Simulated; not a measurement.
# Au2Zn4Cu2Na2As2S4, PBEsol: a self-consistent calculation at fixed positions

Program: an electronic-structure code (development build), plane waves with its own PAW datasets. The cell is a stack of two films. It was generated, and needn't be a real material.

## Input

Lengths are in Å, energies in eV and positions fractional. Keys for the starting density, mixing and convergence are left out.

```yaml
crystal:
  lattice:
    - [4.285977, 0.00682, -0.157538]
    - [2.137081, -3.546253, 0.008497]
    - [-0.764704, -0.48913, 20.645306]
  atoms:
    - { symbol: Au, position: [0.840966, 0.952325, 0.161289] }
    - { symbol: Au, position: [0.164475, 0.316703, 0.372228] }
    - { symbol: Zn, position: [0.742025, 0.984167, 0.021659] }
    - { symbol: Zn, position: [0.121887, 0.259911, 0.22844] }
    - { symbol: Zn, position: [0.417251, 0.657843, 0.126382] }
    - { symbol: Zn, position: [0.760195, 0.970882, 0.334234] }
    - { symbol: Cu, position: [0.175642, 0.283229, 0.077566] }
    - { symbol: Cu, position: [0.390033, 0.661228, 0.26543] }
    - { symbol: Na, position: [0.134182, 0.459375, 0.5794] }
    - { symbol: Na, position: [0.438748, 0.862103, 0.860275] }
    - { symbol: As, position: [0.464617, 0.812486, 0.432163] }
    - { symbol: As, position: [0.828661, 0.085285, 0.728099] }
    - { symbol: S, position: [0.860169, 0.081399, 0.50109] }
    - { symbol: S, position: [0.125677, 0.451448, 0.784922] }
    - { symbol: S, position: [0.543664, 0.751311, 0.655428] }
    - { symbol: S, position: [0.828335, 0.159651, 0.940962] }
kpoints:
  mp_grid: { grid: [5, 5, 1], shift: [0.0, 0.0, 0.5] }
magnetization:
  spin_polarized: false
scf:
  occupations: { method: fermi_dirac }
  lower_state_search: "off"
hamiltonian:
  pseudopotentials: { kind: paw }
  xc: pbesol
basis:
  ecutwfc: 420
```

## Result

- Free energy: -68431.5993 eV per cell, -4276.9750 eV per atom (its zero depends on the PAW datasets)
- Energy extrapolated to zero smearing: -68431.5181 eV per cell
- Valence electrons: 196
- k-points at the start of the run: 13
- Spin: not polarised

Electrons near each atom are the smooth valence density's integral over a sphere (radii in Å: Au 1.40, Zn 1.40, Cu 1.40, Na 1.40, As 1.40, S 1.32). The spheres may overlap, only waves up to 11 Å⁻¹ are summed, and the values aren't ionic charges.

| Atom | Electrons |
|---|---|
| Au 1 | 17.99 |
| Au 2 | 18.23 |
| Zn 3 | 11.59 |
| Zn 4 | 11.39 |
| Zn 5 | 11.58 |
| Zn 6 | 11.44 |
| Cu 7 | 18.43 |
| Cu 8 | 18.46 |
| Na 9 | 8.28 |
| Na 10 | 8.30 |
| As 11 | 14.20 |
| As 12 | 13.56 |
| S 13 | 5.10 |
| S 14 | 5.21 |
| S 15 | 5.12 |
| S 16 | 5.43 |

Long-wave Fourier components of the smooth valence density, as its integral over the cell times exp(-iG·r), in electrons:

| h k l | d, Å | Re | Im |
|---|---|---|---|
| 0 0 1 | 20.585 | 7.35 | -56.7 |
| 0 0 2 | 10.293 | -20.9 | -8.52 |
| 0 0 3 | 6.862 | 4.29 | -27.2 |
| 0 0 4 | 5.146 | -11.0 | -5.98 |
| 0 0 5 | 4.117 | -3.01 | 0.20 |
| 1 0 0 | 3.664 | 3.48 | -13.5 |
| 1 0 -1 | 3.663 | 24.7 | 2.69 |
| 1 1 0 | 3.662 | -8.98 | 2.07 |
| 1 1 -1 | 3.629 | 7.27 | 4.31 |
| 1 1 1 | 3.582 | 1.73 | 12.0 |
| 1 0 1 | 3.554 | -17.6 | 9.16 |
| 1 0 -2 | 3.552 | -3.19 | 17.1 |
| 0 1 0 | 3.547 | 21.2 | -3.06 |
| 0 1 1 | 3.524 | 15.4 | -3.31 |

This state isn't known to be the ground state.
